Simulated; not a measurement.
# Te4Br4Cd6, a composed functional: a self-consistent calculation at fixed positions

Program: an electronic-structure code (development build), plane waves with its own PAW datasets. The cell is a known structure type with other elements put in, at an estimated volume, with no exact symmetry. It was generated, and needn't be a real material.

## Input

Lengths are in Å, energies in eV and positions fractional. Keys for the starting density, mixing and convergence are left out.

```yaml
crystal:
  lattice:
    - [-4.31850363, 4.66014685, 4.58375711]
    - [4.51589528, -4.63297491, 4.75397682]
    - [4.28550934, 4.59997962, -4.55658516]
  atoms:
    - { symbol: Te, position: [0.570351, 0.572475, 0.559174] }
    - { symbol: Te, position: [0.4934, 0.023835, 0.976717] }
    - { symbol: Te, position: [0.945061, 0.484687, 0.998991] }
    - { symbol: Te, position: [0.014193, 0.948834, 0.505601] }
    - { symbol: Br, position: [0.00135, 0.048261, 0.049784] }
    - { symbol: Br, position: [0.529069, 0.010833, 0.500576] }
    - { symbol: Br, position: [0.443862, 0.49559, 0.97873] }
    - { symbol: Br, position: [0.004812, 0.461791, 0.484561] }
    - { symbol: Cd, position: [0.230355, 0.573813, 0.334636] }
    - { symbol: Cd, position: [0.774914, 0.94421, 0.199977] }
    - { symbol: Cd, position: [0.323096, 0.262879, 0.581589] }
    - { symbol: Cd, position: [0.165658, 0.767514, 0.957826] }
    - { symbol: Cd, position: [0.55069, 0.320724, 0.286667] }
    - { symbol: Cd, position: [0.956516, 0.205996, 0.72547] }
kpoints:
  mp_grid: { grid: [3, 3, 3], shift: [0.5, 0.0, 0.5] }
magnetization:
  spin_polarized: false
scf:
  occupations: { method: fermi_dirac }
  lower_state_search: "off"
hamiltonian:
  pseudopotentials: { kind: paw }
  xc:
    exchange: { pbe: { weight: 1.0, kappa: 1.002, mu: 0.2121 } }
    correlation: pbe
basis:
  ecutwfc: 420
```

## Result

- Free energy: -88544.5685 eV per cell, -6324.6120 eV per atom (its zero depends on the PAW datasets)
- Energy extrapolated to zero smearing: -88544.5685 eV per cell
- Valence electrons: 212
- k-points at the start of the run: 14
- Spin: not polarised

Electrons near each atom are the smooth valence density's integral over a sphere (radii in Å: Te 1.40, Br 1.40, Cd 1.40). The spheres may overlap, only waves up to 11 Å⁻¹ are summed, and the values aren't ionic charges.

| Atom | Electrons |
|---|---|
| Te 1 | 14.48 |
| Te 2 | 14.30 |
| Te 3 | 14.37 |
| Te 4 | 14.42 |
| Br 5 | 6.16 |
| Br 6 | 6.09 |
| Br 7 | 6.13 |
| Br 8 | 6.16 |
| Cd 9 | 18.85 |
| Cd 10 | 18.85 |
| Cd 11 | 18.79 |
| Cd 12 | 18.75 |
| Cd 13 | 19.19 |
| Cd 14 | 19.02 |

Long-wave Fourier components of the smooth valence density, as its integral over the cell times exp(-iG·r), in electrons:

| h k l | d, Å | Re | Im |
|---|---|---|---|
| 1 0 0 | 6.593 | 7.24 | -13.6 |
| 0 1 -1 | 6.553 | -0.43 | 17.7 |
| 0 1 0 | 6.544 | -0.99 | -16.0 |
| 1 -1 0 | 6.401 | 2.62 | 7.75 |
| 0 0 1 | 6.353 | -8.18 | -12.7 |
| 1 0 -1 | 6.265 | 1.63 | -10.0 |
| 1 1 -1 | 4.665 | -56.6 | 4.37 |
| 1 -1 1 | 4.630 | -48.8 | -0.03 |
| 1 -1 -1 | 4.397 | -47.5 | -9.97 |
| 1 1 0 | 3.826 | 17.9 | 32.4 |
| 0 2 -1 | 3.821 | -11.5 | 36.3 |
| 1 -2 1 | 3.782 | -16.2 | -41.3 |
| 1 0 1 | 3.777 | 22.5 | 24.1 |
| 2 -1 0 | 3.740 | -24.8 | 38.9 |

This state isn't known to be the ground state.
